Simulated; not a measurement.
# Si4Mo4Co4, r2SCAN +U: a self-consistent calculation at fixed positions

Program: an electronic-structure code (development build), plane waves with its own PAW datasets. The cell is a known structure type with other elements put in, at an estimated volume. It was generated, and needn't be a real material.

## Input

Lengths are in Å, energies in eV and positions fractional. Keys for the starting density, mixing and convergence are left out.

```yaml
crystal:
  lattice:
    - [6.210581, 0.0, 0.0]
    - [0.0, 3.462575, 0.0]
    - [0.0, 0.0, 7.191085]
  atoms:
    - { symbol: Si, position: [0.765, 0.25, 0.623] }
    - { symbol: Si, position: [0.735, 0.75, 0.123] }
    - { symbol: Si, position: [0.265, 0.25, 0.877] }
    - { symbol: Si, position: [0.235, 0.75, 0.377] }
    - { symbol: Mo, position: [0.021, 0.25, 0.18] }
    - { symbol: Mo, position: [0.479, 0.75, 0.68] }
    - { symbol: Mo, position: [0.521, 0.25, 0.32] }
    - { symbol: Mo, position: [0.979, 0.75, 0.82] }
    - { symbol: Co, position: [0.142, 0.25, 0.561] }
    - { symbol: Co, position: [0.358, 0.75, 0.061] }
    - { symbol: Co, position: [0.642, 0.25, 0.939] }
    - { symbol: Co, position: [0.858, 0.75, 0.439] }
kpoints:
  mp_grid: { grid: [3, 5, 3], shift: [0.0, 0.0, 0.0] }
magnetization:
  spin_polarized: false
scf:
  occupations: { method: cold, width: 0.0154 }
  lower_state_search: "off"
hamiltonian:
  pseudopotentials: { kind: paw }
  xc: r2scan
  hubbard: { projectors: atomic, sites: [{ species: Co, l: d, u_eff: 5.51 }] }
basis:
  ecutwfc: 500
```

## Result

- Free energy: -42942.9405 eV per cell, -3578.5784 eV per atom (its zero depends on the PAW datasets)
- Energy extrapolated to zero smearing: -42942.9403 eV per cell
- Valence electrons: 140
- k-points at the start of the run: 12
- Spin: not polarised

Electrons near each atom are the smooth valence density's integral over a sphere (radii in Å: Si 1.40, Mo 1.40, Co 1.39). The spheres may overlap, only waves up to 11 Å⁻¹ are summed, and the values aren't ionic charges.

| Atom | Electrons |
|---|---|
| Si 1 | 4.13 |
| Si 2 | 4.13 |
| Si 3 | 4.13 |
| Si 4 | 4.13 |
| Mo 5 | 12.63 |
| Mo 6 | 12.63 |
| Mo 7 | 12.63 |
| Mo 8 | 12.63 |
| Co 9 | 17.35 |
| Co 10 | 17.35 |
| Co 11 | 17.35 |
| Co 12 | 17.35 |

Eigenvalues of the Hubbard occupation matrices (for one spin):

- Co 9 3d: 0.75 0.79 0.89 0.89 0.94
- Co 10 3d: 0.75 0.79 0.89 0.89 0.94
- Co 11 3d: 0.75 0.79 0.89 0.89 0.94
- Co 12 3d: 0.75 0.79 0.89 0.89 0.94

Long-wave Fourier components of the smooth valence density, as the integral over the cell of the density times exp(-iG·r), in electrons:

| h k l | d, Å | Re | Im |
|---|---|---|---|
| 1 0 1 | 4.700 | -17.3 | 0.00 |
| 1 0 -1 | 4.700 | -17.3 | 0.00 |
| 0 0 2 | 3.595 | 16.9 | 0.00 |
| 0 1 1 | 3.120 | -6.15 | 0.00 |
| 0 1 -1 | 3.120 | 6.15 | 0.00 |
| 1 0 2 | 3.112 | -26.5 | 0.00 |
| 1 0 -2 | 3.112 | 26.5 | 0.00 |
| 2 0 0 | 3.105 | 15.0 | 0.00 |
| 2 0 1 | 2.851 | 10.8 | 0.00 |
| 2 0 -1 | 2.851 | -10.8 | 0.00 |
| 1 1 1 | 2.788 | 31.3 | 0.00 |
| 1 1 -1 | 2.788 | 31.3 | 0.00 |
| 1 -1 1 | 2.788 | -31.3 | 0.00 |
| 1 -1 -1 | 2.788 | -31.3 | 0.00 |

This state isn't known to be the ground state. Spin polarisation was switched off, and a magnetic state may lie much lower.
